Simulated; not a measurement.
# CeB6, PBE: a self-consistent calculation at fixed positions

Program: an electronic-structure code (development build), plane waves with its own PAW datasets. The cell matches entry 2103134 of the Crystallography Open Database, at 1.026 times its volume per atom.

## Input

Lengths are in Å, energies in eV and positions fractional. Keys for the starting density, mixing and convergence are left out.

```yaml
crystal:
  lattice:
    - [4.17319313, 0.0, 0.0]
    - [0.0, 4.17319313, 0.0]
    - [0.0, 0.0, 4.17319313]
  atoms:
    - { symbol: Ce, position: [0.5, 0.5, 0.5] }
    - { symbol: B, position: [0.0, 0.0, 0.2972] }
    - { symbol: B, position: [0.0, 0.0, 0.7028] }
    - { symbol: B, position: [0.2972, 0.0, 0.0] }
    - { symbol: B, position: [0.7028, 0.0, 0.0] }
    - { symbol: B, position: [0.0, 0.2972, 0.0] }
    - { symbol: B, position: [0.0, 0.7028, 0.0] }
kpoints:
  mp_grid: { grid: [4, 4, 4], shift: [0.5, 0.5, 0.5] }
magnetization:
  spin_polarized: true
scf:
  occupations: { method: fermi_dirac }
hamiltonian:
  pseudopotentials: { kind: paw }
  xc: pbe
basis:
  ecutwfc: 420
```

## Result

- Free energy: -7514.7096 eV per cell, -1073.5299 eV per atom (its zero depends on the PAW datasets)
- Energy extrapolated to zero smearing: -7514.6128 eV per cell
- Valence electrons: 30
- k-points at the start of the run: 4
- Spin: collinear
- Total spin moment of the cell: about 1.1 μB

Electrons near each atom are the smooth valence density's integral over a sphere (radii in Å: Ce 1.40, B 1.15). The spheres may overlap, only waves up to 11 Å⁻¹ are summed, and the values aren't ionic charges. The spin moments are the program's own, from other spheres that don't overlap.

| Atom | Electrons | Spin moment, μB |
|---|---|---|
| Ce 1 | 9.28 | 0.97 |
| B 2 | 3.56 | 0.00 |
| B 3 | 3.56 | 0.00 |
| B 4 | 3.56 | 0.00 |
| B 5 | 3.56 | 0.00 |
| B 6 | 3.56 | 0.00 |
| B 7 | 3.56 | 0.00 |

Long-wave Fourier components of the smooth valence density, as its integral over the cell times exp(-iG·r), in electrons:

| h k l | d, Å | Re | Im |
|---|---|---|---|
| 0 0 1 | 4.173 | -0.03 | 0.00 |
| 0 1 0 | 4.173 | -0.03 | 0.00 |
| 1 0 0 | 4.173 | -0.03 | 0.00 |
| 0 1 1 | 2.951 | 5.58 | 0.00 |
| 0 1 -1 | 2.951 | 5.58 | 0.00 |
| 1 0 1 | 2.951 | 5.58 | 0.00 |
| 1 0 -1 | 2.951 | 5.58 | 0.00 |
| 1 1 0 | 2.951 | 5.58 | 0.00 |
| 1 -1 0 | 2.951 | 5.58 | 0.00 |
| 1 1 1 | 2.409 | -4.64 | 0.00 |
| 1 1 -1 | 2.409 | -4.64 | 0.00 |
| 1 -1 1 | 2.409 | -4.64 | 0.00 |
| 1 -1 -1 | 2.409 | -4.64 | 0.00 |
| 0 0 2 | 2.087 | 3.36 | 0.00 |

This state isn't known to be the ground state. An open f shell has many self-consistent states, and a run often ends in a higher one.
